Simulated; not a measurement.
# BeCu, r2SCAN: a self-consistent calculation at fixed positions

Program: an electronic-structure code (development build), plane waves with its own PAW datasets. The cell matches entry 9008807 of the Crystallography Open Database, at 1.001 times its volume per atom.

## Input

Lengths are in Å, energies in eV and positions fractional. Keys for the starting density, mixing and convergence are left out.

```yaml
crystal:
  lattice:
    - [2.698713, 0.0, 0.0]
    - [0.0, 2.698713, 0.0]
    - [0.0, 0.0, 2.698713]
  atoms:
    - { symbol: Be, position: [0.0, 0.0, 0.0] }
    - { symbol: Cu, position: [0.5, 0.5, 0.5] }
kpoints:
  mp_grid: { grid: [7, 7, 7], shift: [0.0, 0.0, 0.0] }
magnetization:
  spin_polarized: false
scf:
  occupations: { method: fermi_dirac }
  lower_state_search: "off"
hamiltonian:
  pseudopotentials: { kind: paw }
  xc: r2scan
basis:
  ecutwfc: 500
```

## Result

- Free energy: -6724.8346 eV per cell, -3362.4173 eV per atom (its zero depends on the PAW datasets)
- Energy extrapolated to zero smearing: -6724.8290 eV per cell
- Valence electrons: 21
- k-points at the start of the run: 20
- Spin: not polarised

Electrons near each atom are the smooth valence density's integral over a sphere (radii in Å: Be 1.31, Cu 1.40). The spheres may overlap, only waves up to 11 Å⁻¹ are summed, and the values aren't ionic charges.

| Atom | Electrons |
|---|---|
| Be 1 | 2.15 |
| Cu 2 | 19.06 |

Long-wave Fourier components of the smooth valence density, as its integral over the cell times exp(-iG·r), in electrons:

| h k l | d, Å | Re | Im |
|---|---|---|---|
| 0 0 1 | 2.699 | -13.4 | 0.00 |
| 0 1 0 | 2.699 | -13.4 | 0.00 |
| 1 0 0 | 2.699 | -13.4 | 0.00 |
| 0 1 1 | 1.908 | 10.9 | 0.00 |
| 0 1 -1 | 1.908 | 10.9 | 0.00 |
| 1 0 1 | 1.908 | 10.9 | 0.00 |
| 1 0 -1 | 1.908 | 10.9 | 0.00 |
| 1 1 0 | 1.908 | 10.9 | 0.00 |
| 1 -1 0 | 1.908 | 10.9 | 0.00 |
| 1 1 1 | 1.558 | -9.04 | 0.00 |
| 1 1 -1 | 1.558 | -9.04 | 0.00 |
| 1 -1 1 | 1.558 | -9.04 | 0.00 |
| 1 -1 -1 | 1.558 | -9.04 | 0.00 |
| 0 0 2 | 1.349 | 7.45 | 0.00 |

This state isn't known to be the ground state.
